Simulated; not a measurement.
# In10Li10, PBE: a self-consistent calculation at fixed positions

Program: an electronic-structure code (development build), plane waves with its own PAW datasets. The cell is a slab in vacuum. It was generated, and needn't be a real material.

## Input

Lengths are in Å, energies in eV and positions fractional. Keys for the starting density, mixing and convergence are left out.

```yaml
crystal:
  lattice:
    - [3.409641, 0.0, 0.0]
    - [0.053625, -3.40638, 0.0]
    - [0.0, 0.0, 42.016954]
  atoms:
    - { symbol: In, position: [0.473333, 0.45055, 0.021731] }
    - { symbol: In, position: [0.44863, 0.479132, 0.102322] }
    - { symbol: In, position: [0.43386, 0.511925, 0.171124] }
    - { symbol: In, position: [0.263394, 0.483914, 0.264719] }
    - { symbol: In, position: [0.304921, 0.49653, 0.33828] }
    - { symbol: In, position: [0.31758, 0.639963, 0.415535] }
    - { symbol: In, position: [0.22662, 0.641309, 0.491932] }
    - { symbol: In, position: [0.162859, 0.664487, 0.575236] }
    - { symbol: In, position: [0.15442, 0.62261, 0.658507] }
    - { symbol: In, position: [0.055113, 0.627358, 0.743975] }
    - { symbol: Li, position: [0.088547, 0.046919, 0.066259] }
    - { symbol: Li, position: [0.940172, 0.992098, 0.134463] }
    - { symbol: Li, position: [0.833477, 0.177036, 0.225041] }
    - { symbol: Li, position: [0.747438, 0.062801, 0.306852] }
    - { symbol: Li, position: [0.763817, 0.100204, 0.380088] }
    - { symbol: Li, position: [0.756666, 0.053289, 0.45173] }
    - { symbol: Li, position: [0.778465, 0.070007, 0.540708] }
    - { symbol: Li, position: [0.648807, 0.15462, 0.612916] }
    - { symbol: Li, position: [0.6064, 0.200873, 0.699081] }
    - { symbol: Li, position: [0.583241, 0.159423, 0.779231] }
kpoints:
  mp_grid: { grid: [5, 5, 1], shift: [0.5, 0.0, 0.0] }
magnetization:
  spin_polarized: false
scf:
  occupations: { method: fermi_dirac }
  lower_state_search: "off"
hamiltonian:
  pseudopotentials: { kind: paw }
  xc: pbe
basis:
  ecutwfc: 420
```

## Result

- Free energy: -58028.3607 eV per cell, -2901.4180 eV per atom (its zero depends on the PAW datasets)
- Energy extrapolated to zero smearing: -58028.2562 eV per cell
- Valence electrons: 160
- k-points at the start of the run: 13
- Spin: not polarised

Electrons near each atom are the smooth valence density's integral over a sphere (radii in Å: In 1.40, Li 1.40). The spheres may overlap, only waves up to 11 Å⁻¹ are summed, and the values aren't ionic charges.

| Atom | Electrons |
|---|---|
| In 1 | 11.33 |
| In 2 | 11.56 |
| In 3 | 11.44 |
| In 4 | 11.47 |
| In 5 | 11.51 |
| In 6 | 11.50 |
| In 7 | 11.40 |
| In 8 | 11.48 |
| In 9 | 11.40 |
| In 10 | 11.44 |
| Li 11 | 2.86 |
| Li 12 | 2.91 |
| Li 13 | 2.70 |
| Li 14 | 2.89 |
| Li 15 | 2.83 |
| Li 16 | 2.84 |
| Li 17 | 2.81 |
| Li 18 | 2.69 |
| Li 19 | 2.68 |
| Li 20 | 2.58 |

Long-wave Fourier components of the smooth valence density, as its integral over the cell times exp(-iG·r), in electrons:

| h k l | d, Å | Re | Im |
|---|---|---|---|
| 0 0 1 | 42.017 | -28.3 | -26.0 |
| 0 0 2 | 21.009 | -3.79 | -27.8 |
| 0 0 3 | 14.006 | 10.5 | -22.1 |
| 0 0 4 | 10.504 | 4.55 | -6.39 |
| 0 0 5 | 8.403 | -3.00 | 3.95 |
| 0 0 6 | 7.003 | -3.65 | 2.09 |
| 0 0 7 | 6.002 | 9.64 | -11.1 |
| 0 0 8 | 5.252 | 10.3 | -10.7 |
| 0 0 9 | 4.669 | 7.39 | -2.54 |
| 0 0 10 | 4.202 | -6.55 | 6.18 |
| 0 0 11 | 3.820 | -0.19 | -17.8 |
| 0 0 12 | 3.501 | 45.7 | -9.31 |
| 1 0 0 | 3.409 | -11.9 | -43.4 |
| 0 1 0 | 3.406 | -53.4 | 17.1 |

This state isn't known to be the ground state.
